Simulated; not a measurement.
# CH3F, HSE06: a self-consistent calculation at fixed positions

Program: an electronic-structure code (development build), plane waves with its own PAW datasets. The system is an isolated atom, molecule or cluster in a periodic box.

## Input

Lengths are in Å, energies in eV and positions fractional. Keys for the starting density, mixing and convergence are left out.

```yaml
crystal:
  lattice:
    - [12.793522, 0.0, 0.0]
    - [0.0, 12.71182, 0.0]
    - [0.0, 0.0, 12.927127]
  atoms:
    - { symbol: C, position: [0.495760659, 0.519595515, 0.522011334] }
    - { symbol: H, position: [0.486117339, 0.435901373, 0.504598873] }
    - { symbol: H, position: [0.433117616, 0.555689519, 0.556629656] }
    - { symbol: F, position: [0.51565854, 0.564098627, 0.428641234] }
    - { symbol: H, position: [0.566882384, 0.527459578, 0.571358766] }
kpoints:
  mp_grid: { grid: [1, 1, 1], shift: [0, 0, 0] }
magnetization:
  spin_polarized: false
scf:
  occupations: { method: fixed }
hamiltonian:
  pseudopotentials: { kind: paw }
  xc: hse06
basis:
  ecutwfc: 420
```

## Result

- Free energy: -1106.7634 eV per cell, -221.3527 eV per atom (its zero depends on the PAW datasets)
- Valence electrons: 14
- k-points at the start of the run: 1
- Spin: not polarised

Electrons near each atom are the smooth valence density's integral over a sphere (radii in Å: C 1.06, H 0.66, F 0.96). The spheres may overlap, only waves up to 11 Å⁻¹ are summed, and the values aren't ionic charges.

| Atom | Electrons |
|---|---|
| C 1 | 4.96 |
| H 2 | 0.89 |
| H 3 | 0.97 |
| F 4 | 6.88 |
| H 5 | 0.86 |

Long-wave Fourier components of the smooth valence density, as its integral over the cell times exp(-iG·r), in electrons:

| h k l | d, Å | Re | Im |
|---|---|---|---|
| 0 0 1 | 12.927 | -12.8 | -1.80 |
| 1 0 0 | 12.793 | -13.5 | 0.52 |
| 0 1 0 | 12.712 | -13.0 | 3.36 |
| 1 0 1 | 9.093 | 12.6 | 1.39 |
| 1 0 -1 | 9.093 | 12.1 | -2.25 |
| 0 1 1 | 9.064 | 12.8 | -1.42 |
| 0 1 -1 | 9.064 | 10.9 | -4.55 |
| 1 1 0 | 9.017 | 12.3 | -3.73 |
| 1 -1 0 | 9.017 | 12.7 | 2.77 |
| 1 1 1 | 7.396 | -12.5 | 1.82 |
| 1 1 -1 | 7.396 | -10.0 | 4.74 |
| 1 -1 1 | 7.396 | -10.9 | -4.21 |
| 1 -1 -1 | 7.396 | -12.4 | -0.77 |
| 0 0 2 | 6.464 | 9.62 | 3.02 |

This state isn't known to be the ground state.
